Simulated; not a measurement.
# Fe2O4Tl2, a composed functional: a self-consistent calculation at fixed positions

Program: an electronic-structure code (development build), plane waves with its own PAW datasets. The cell is strained, with displaced atoms. It was generated, and needn't be a real material.

## Input

Lengths are in Å, energies in eV and positions fractional. Keys for the starting density, mixing and convergence are left out.

```yaml
crystal:
  lattice:
    - [5.304306, -0.064696, -0.04542]
    - [-2.708181, 4.745924, -0.033991]
    - [-0.00252, -3.199857, 4.808173]
  atoms:
    - { symbol: Fe, position: [0.378708, 0.758914, 0.13089] }
    - { symbol: Fe, position: [0.621866, 0.253133, 0.872296] }
    - { symbol: O, position: [0.502837, 0.039173, 0.531256] }
    - { symbol: O, position: [0.497369, 0.989805, 0.996862] }
    - { symbol: O, position: [0.986631, 0.484839, 0.001296] }
    - { symbol: O, position: [0.517099, 0.546769, 0.002312] }
    - { symbol: Tl, position: [0.145304, 0.266321, 0.382204] }
    - { symbol: Tl, position: [0.905865, 0.752042, 0.648911] }
kpoints:
  mp_grid: { grid: [4, 5, 4], shift: [0.0, 0.0, 0.0] }
magnetization:
  spin_polarized: false
scf:
  occupations: { method: fermi_dirac }
  lower_state_search: "off"
hamiltonian:
  pseudopotentials: { kind: paw }
  xc: { exchange: r2scan, correlation: pbe }
basis:
  ecutwfc: 500
```

## Result

- Free energy: -34152.5251 eV per cell, -4269.0656 eV per atom (its zero depends on the PAW datasets)
- Energy extrapolated to zero smearing: -34152.4143 eV per cell
- Valence electrons: 82
- k-points at the start of the run: 42
- Spin: not polarised

Electrons near each atom are the smooth valence density's integral over a sphere (radii in Å: Fe 1.40, O 0.95, Tl 1.40). The spheres may overlap, only waves up to 11 Å⁻¹ are summed, and the values aren't ionic charges.

| Atom | Electrons |
|---|---|
| Fe 1 | 18.54 |
| Fe 2 | 18.68 |
| O 3 | 5.81 |
| O 4 | 5.85 |
| O 5 | 5.96 |
| O 6 | 5.93 |
| Tl 7 | 11.15 |
| Tl 8 | 11.16 |

Long-wave Fourier components of the smooth valence density, as its integral over the cell times exp(-iG·r), in electrons:

| h k l | d, Å | Re | Im |
|---|---|---|---|
| 0 0 1 | 4.769 | 16.6 | 2.14 |
| 0 1 -1 | 4.508 | -14.9 | 2.54 |
| 1 -1 0 | 4.444 | -17.3 | -1.83 |
| 1 0 0 | 4.323 | -16.4 | -1.10 |
| 1 -1 1 | 3.905 | 2.90 | 0.87 |
| 1 0 -1 | 3.901 | 0.39 | 1.85 |
| 0 1 0 | 3.891 | -0.22 | 0.11 |
| 0 1 -2 | 2.883 | -34.9 | 0.02 |
| 1 -1 -1 | 2.844 | -35.4 | 2.03 |
| 1 0 1 | 2.781 | -33.9 | 3.24 |
| 1 -2 1 | 2.732 | 33.7 | -1.21 |
| 1 1 -1 | 2.674 | 32.9 | -4.96 |
| 2 -1 0 | 2.651 | 32.4 | -2.26 |
| 1 0 -2 | 2.455 | -1.12 | -0.69 |

This state isn't known to be the ground state.
